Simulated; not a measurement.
# Gd2Ti2As2, PBE: a self-consistent calculation at fixed positions

Program: an electronic-structure code (development build), plane waves with its own PAW datasets. The cell is a known structure type with other elements put in, at an estimated volume. It was generated, and needn't be a real material.

## Input

Lengths are in Å, energies in eV and positions fractional. Keys for the starting density, mixing and convergence are left out.

```yaml
crystal:
  lattice:
    - [0.0, 4.042038, 0.0]
    - [4.042038, 0.0, 0.0]
    - [2.0210185, 2.0210185, -7.88734497]
  atoms:
    - { symbol: Gd, position: [0.32097, 0.32097, 0.35806], spin: 7.0 }
    - { symbol: Gd, position: [0.67903, 0.67903, 0.64194], spin: 7.0 }
    - { symbol: Ti, position: [0.5, 0.0, 0.0], spin: 1.0 }
    - { symbol: Ti, position: [0.0, 0.5, 0.0], spin: 1.0 }
    - { symbol: As, position: [0.13029, 0.13029, 0.73942] }
    - { symbol: As, position: [0.86971, 0.86971, 0.26058] }
kpoints:
  mp_grid: { grid: [5, 5, 3], shift: [0.0, 0.0, 0.5] }
magnetization:
  spin_polarized: true
scf:
  occupations: { method: fermi_dirac, width: 0.0106 }
hamiltonian:
  pseudopotentials: { kind: paw }
  xc: pbe
basis:
  ecutwfc: 420
```

## Result

- Free energy: -33381.6526 eV per cell, -5563.6088 eV per atom (its zero depends on the PAW datasets)
- Energy extrapolated to zero smearing: -33381.6516 eV per cell
- Valence electrons: 90
- k-points at the start of the run: 24
- Spin: collinear
- Total spin moment of the cell: about 15.7 μB

Electrons near each atom are the smooth valence density's integral over a sphere (radii in Å: Gd 1.40, Ti 1.40, As 1.40). The spheres may overlap, only waves up to 11 Å⁻¹ are summed, and the values aren't ionic charges. The spin moments are the program's own, from other spheres that don't overlap.

| Atom | Electrons | Spin moment, μB |
|---|---|---|
| Gd 1 | 15.77 | 7.10 |
| Gd 2 | 15.77 | 7.10 |
| Ti 3 | 10.77 | 0.30 |
| Ti 4 | 10.77 | 0.30 |
| As 5 | 14.24 | -0.04 |
| As 6 | 14.24 | -0.04 |

Long-wave Fourier components of the smooth valence density, as its integral over the cell times exp(-iG·r), in electrons:

| h k l | d, Å | Re | Im |
|---|---|---|---|
| 0 0 1 | 7.887 | -0.30 | 0.00 |
| 0 0 2 | 3.944 | -11.1 | 0.00 |
| 0 1 1 | 3.916 | 4.96 | 0.00 |
| 1 0 1 | 3.916 | 4.96 | 0.00 |
| 0 1 0 | 3.916 | 4.96 | 0.00 |
| 1 0 0 | 3.916 | 4.96 | 0.00 |
| 0 1 2 | 3.205 | 4.99 | 0.00 |
| 0 1 -1 | 3.205 | 4.99 | 0.00 |
| 1 0 2 | 3.205 | 4.99 | 0.00 |
| 1 0 -1 | 3.205 | 4.99 | 0.00 |
| 1 1 1 | 2.858 | 25.5 | 0.00 |
| 1 -1 0 | 2.858 | 25.5 | 0.00 |
| 1 1 0 | 2.687 | -26.2 | 0.00 |
| 1 1 2 | 2.687 | -26.2 | 0.00 |

This state isn't known to be the ground state.
